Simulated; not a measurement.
# Mo2Si4, a composed functional: a self-consistent calculation at fixed positions

Program: an electronic-structure code (development build), plane waves with its own PAW datasets. The cell is a known structure type with other elements put in, at an estimated volume. It was generated, and needn't be a real material.

## Input

Lengths are in Å, energies in eV and positions fractional. Keys for the starting density, mixing and convergence are left out.

```yaml
crystal:
  lattice:
    - [-4.152019, 2.410561, 0.0]
    - [0.0, 2.410561, 4.294688]
    - [4.152019, 2.410561, 0.0]
  atoms:
    - { symbol: Mo, position: [0.0, 0.0, 0.0] }
    - { symbol: Mo, position: [0.75, 0.5, 0.25] }
    - { symbol: Si, position: [0.66328, 0.0, 0.33672] }
    - { symbol: Si, position: [0.33672, 0.0, 0.66328] }
    - { symbol: Si, position: [0.08672, 0.5, 0.91328] }
    - { symbol: Si, position: [0.41328, 0.5, 0.58672] }
kpoints:
  mp_grid: { grid: [3, 3, 3], shift: [0, 0, 0] }
magnetization:
  spin_polarized: false
scf:
  occupations: { method: fermi_dirac }
hamiltonian:
  pseudopotentials: { kind: paw }
  xc:
    exchange: hjs_pbesol
    correlation: pbesol
    exx: { coeff: 0.236, omega: 0.245 }
basis:
  ecutwfc: 420
```

## Result

The hybrid ran on the mesh above. Its free energy and density were then corrected to a 5×4×5 mesh, by adding the change that a PBEsol run showed between the two meshes.

- Free energy: -12335.3738 eV per cell, -2055.8956 eV per atom (its zero depends on the PAW datasets)
- Valence electrons: 44
- k-points at the start of the run: 8
- Spin: not polarised

Electrons near each atom are the smooth valence density's integral over a sphere (radii in Å: Mo 1.40, Si 1.40). The spheres may overlap, only waves up to 11 Å⁻¹ are summed, and the values aren't ionic charges.

| Atom | Electrons |
|---|---|
| Mo 1 | 12.87 |
| Mo 2 | 12.87 |
| Si 3 | 3.61 |
| Si 4 | 3.61 |
| Si 5 | 3.61 |
| Si 6 | 3.61 |

Long-wave Fourier components of the smooth valence density, as its integral over the cell times exp(-iG·r), in electrons:

| h k l | d, Å | Re | Im |
|---|---|---|---|
| 0 0 1 | 3.751 | 7.65 | -7.65 |
| 0 1 1 | 3.751 | 7.65 | 7.65 |
| 1 0 0 | 3.751 | 7.65 | 7.65 |
| 1 1 0 | 3.751 | 7.65 | -7.65 |
| 1 1 -1 | 2.985 | 13.5 | 0.00 |
| 1 -1 -1 | 2.985 | 13.5 | 0.00 |
| 0 1 -1 | 2.360 | 5.31 | -5.31 |
| 0 2 1 | 2.360 | 5.31 | -5.31 |
| 1 2 0 | 2.360 | 5.31 | 5.31 |
| 1 -1 0 | 2.360 | 5.31 | -5.31 |
| 1 0 -2 | 2.312 | 6.16 | -6.16 |
| 1 -1 -2 | 2.312 | 6.16 | 6.16 |
| 2 0 -1 | 2.312 | 6.16 | -6.16 |
| 2 1 -1 | 2.312 | 6.16 | 6.16 |

This state isn't known to be the ground state.
